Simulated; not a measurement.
# Ga2Sc3S8Cs, PBE: a self-consistent calculation at fixed positions

Program: an electronic-structure code (development build), plane waves with its own PAW datasets. The cell is a known structure type with other elements put in, then strained and with its atoms displaced. It was generated, and needn't be a real material.

## Input

Lengths are in Å, energies in eV and positions fractional. Keys for the starting density, mixing and convergence are left out.

```yaml
crystal:
  lattice:
    - [3.866017, 6.630211, 0.03299]
    - [-3.818494, 6.602774, 0.019233]
    - [0.011019, 0.02415, 6.258159]
  atoms:
    - { symbol: Ga, position: [0.668337, 0.671946, 0.391367] }
    - { symbol: Ga, position: [0.338427, 0.330123, 0.610245] }
    - { symbol: Sc, position: [0.489087, 0.503699, 0.997325] }
    - { symbol: Sc, position: [0.996454, 0.504489, 0.019171] }
    - { symbol: Sc, position: [0.505719, 0.002371, 0.992535] }
    - { symbol: S, position: [0.668221, 0.660557, 0.785032] }
    - { symbol: S, position: [0.32137, 0.332729, 0.238514] }
    - { symbol: S, position: [0.351741, 0.817651, 0.227682] }
    - { symbol: S, position: [0.821734, 0.360421, 0.225772] }
    - { symbol: S, position: [0.82646, 0.821948, 0.244508] }
    - { symbol: S, position: [0.174425, 0.166567, 0.76341] }
    - { symbol: S, position: [0.176289, 0.64964, 0.778771] }
    - { symbol: S, position: [0.6342, 0.175064, 0.759842] }
    - { symbol: Cs, position: [0.998243, 0.987318, 0.51194] }
kpoints:
  mp_grid: { grid: [3, 3, 3], shift: [0.5, 0.5, 0.0] }
magnetization:
  spin_polarized: false
scf:
  occupations: { method: fermi_dirac }
  lower_state_search: "off"
hamiltonian:
  pseudopotentials: { kind: paw }
  xc: pbe
basis:
  ecutwfc: 420
```

## Result

- Free energy: -26878.2636 eV per cell, -1919.8760 eV per atom (its zero depends on the PAW datasets)
- Energy extrapolated to zero smearing: -26878.2635 eV per cell
- Valence electrons: 116
- k-points at the start of the run: 14
- Spin: not polarised

Electrons near each atom are the smooth valence density's integral over a sphere (radii in Å: Ga 1.40, Sc 1.40, S 1.32, Cs 1.40). The spheres may overlap, only waves up to 11 Å⁻¹ are summed, and the values aren't ionic charges.

| Atom | Electrons |
|---|---|
| Ga 1 | 12.22 |
| Ga 2 | 12.30 |
| Sc 3 | 9.56 |
| Sc 4 | 9.58 |
| Sc 5 | 9.53 |
| S 6 | 5.38 |
| S 7 | 5.40 |
| S 8 | 5.39 |
| S 9 | 5.42 |
| S 10 | 5.47 |
| S 11 | 5.36 |
| S 12 | 5.44 |
| S 13 | 5.51 |
| Cs 14 | 6.88 |

Long-wave Fourier components of the smooth valence density, as its integral over the cell times exp(-iG·r), in electrons:

| h k l | d, Å | Re | Im |
|---|---|---|---|
| 1 0 0 | 6.666 | -16.3 | -0.25 |
| 0 1 0 | 6.625 | -16.0 | 1.33 |
| 1 1 0 | 6.616 | -16.9 | 1.54 |
| 0 0 1 | 6.258 | 7.81 | -0.03 |
| 1 0 1 | 4.578 | 7.34 | -2.35 |
| 1 1 1 | 4.564 | -17.9 | 0.97 |
| 0 1 1 | 4.551 | 6.71 | 2.67 |
| 0 1 -1 | 4.547 | -20.0 | -1.56 |
| 1 0 -1 | 4.547 | -18.4 | 1.47 |
| 1 1 -1 | 4.529 | 7.90 | -2.52 |
| 1 -1 0 | 3.842 | 17.4 | -0.76 |
| 2 1 0 | 3.837 | 17.4 | -2.70 |
| 1 2 0 | 3.814 | 17.2 | 1.26 |
| 2 0 0 | 3.333 | 2.49 | 0.91 |

This state isn't known to be the ground state.
